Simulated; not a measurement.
# Se8Al4, r2SCAN: a self-consistent calculation at fixed positions

Program: an electronic-structure code (development build), plane waves with its own PAW datasets. The cell is a known structure type with other elements put in, then strained and with its atoms displaced. It was generated, and needn't be a real material.

## Input

Lengths are in Å, energies in eV and positions fractional. Keys for the starting density, mixing and convergence are left out.

```yaml
crystal:
  lattice:
    - [6.650658, -0.012789, 0.009563]
    - [-3.17458, 5.768499, 0.027714]
    - [-0.198513, -2.053408, 6.399415]
  atoms:
    - { symbol: Se, position: [0.384676, 0.523499, 0.254206] }
    - { symbol: Se, position: [0.661102, 0.544847, 0.762701] }
    - { symbol: Al, position: [0.290877, 0.258022, 0.506155] }
    - { symbol: Al, position: [0.686409, 0.676608, 0.489185] }
    - { symbol: Se, position: [0.383507, 0.95211, 0.236251] }
    - { symbol: Se, position: [0.635219, 0.999875, 0.782959] }
    - { symbol: Se, position: [0.143081, 0.012572, 0.710019] }
    - { symbol: Se, position: [0.883204, 0.007292, 0.273642] }
    - { symbol: Se, position: [0.124322, 0.509766, 0.704104] }
    - { symbol: Se, position: [0.919509, 0.533426, 0.292634] }
    - { symbol: Al, position: [0.286443, 0.715182, 0.452665] }
    - { symbol: Al, position: [0.677183, 0.227419, 0.509555] }
kpoints:
  mp_grid: { grid: [3, 4, 3], shift: [0.0, 0.5, 0.5] }
magnetization:
  spin_polarized: false
scf:
  occupations: { method: gaussian, width: 0.0206 }
  lower_state_search: "off"
hamiltonian:
  pseudopotentials: { kind: paw }
  xc: r2scan
total_charge: -1
basis:
  ecutwfc: 500
```

## Result

- Free energy: -45979.3708 eV per cell, -3831.6142 eV per atom (its zero depends on the PAW datasets)
- Energy extrapolated to zero smearing: -45979.3699 eV per cell
- Valence electrons: 141
- k-points at the start of the run: 18
- Spin: not polarised

Electrons near each atom are the smooth valence density's integral over a sphere (radii in Å: Se 1.40, Al 1.40). The spheres may overlap, only waves up to 11 Å⁻¹ are summed, and the values aren't ionic charges.

| Atom | Electrons |
|---|---|
| Se 1 | 15.66 |
| Se 2 | 15.32 |
| Al 3 | 2.53 |
| Al 4 | 2.81 |
| Se 5 | 15.33 |
| Se 6 | 15.04 |
| Se 7 | 15.13 |
| Se 8 | 15.04 |
| Se 9 | 15.15 |
| Se 10 | 15.31 |
| Al 11 | 3.46 |
| Al 12 | 2.44 |

Long-wave Fourier components of the smooth valence density, as its integral over the cell times exp(-iG·r), in electrons:

| h k l | d, Å | Re | Im |
|---|---|---|---|
| 0 0 1 | 6.411 | -16.8 | -1.19 |
| 1 0 0 | 5.731 | 1.44 | -1.21 |
| 1 -1 0 | 5.646 | -3.92 | 5.52 |
| 0 1 0 | 5.497 | -0.63 | 12.0 |
| 0 1 -1 | 4.976 | 0.82 | -0.37 |
| 1 0 -1 | 4.700 | -5.53 | 4.52 |
| 1 -1 1 | 4.556 | 5.11 | 6.19 |
| 1 -1 -1 | 3.977 | -6.06 | -2.81 |
| 1 0 1 | 3.944 | -14.7 | 4.88 |
| 0 1 1 | 3.664 | 9.90 | 0.36 |
| 2 -1 0 | 3.324 | -0.03 | -0.20 |
| 1 1 -1 | 3.270 | -4.00 | 7.09 |
| 1 1 0 | 3.232 | -3.83 | -3.02 |
| 0 1 -2 | 3.222 | 0.67 | -8.25 |

This state isn't known to be the ground state.
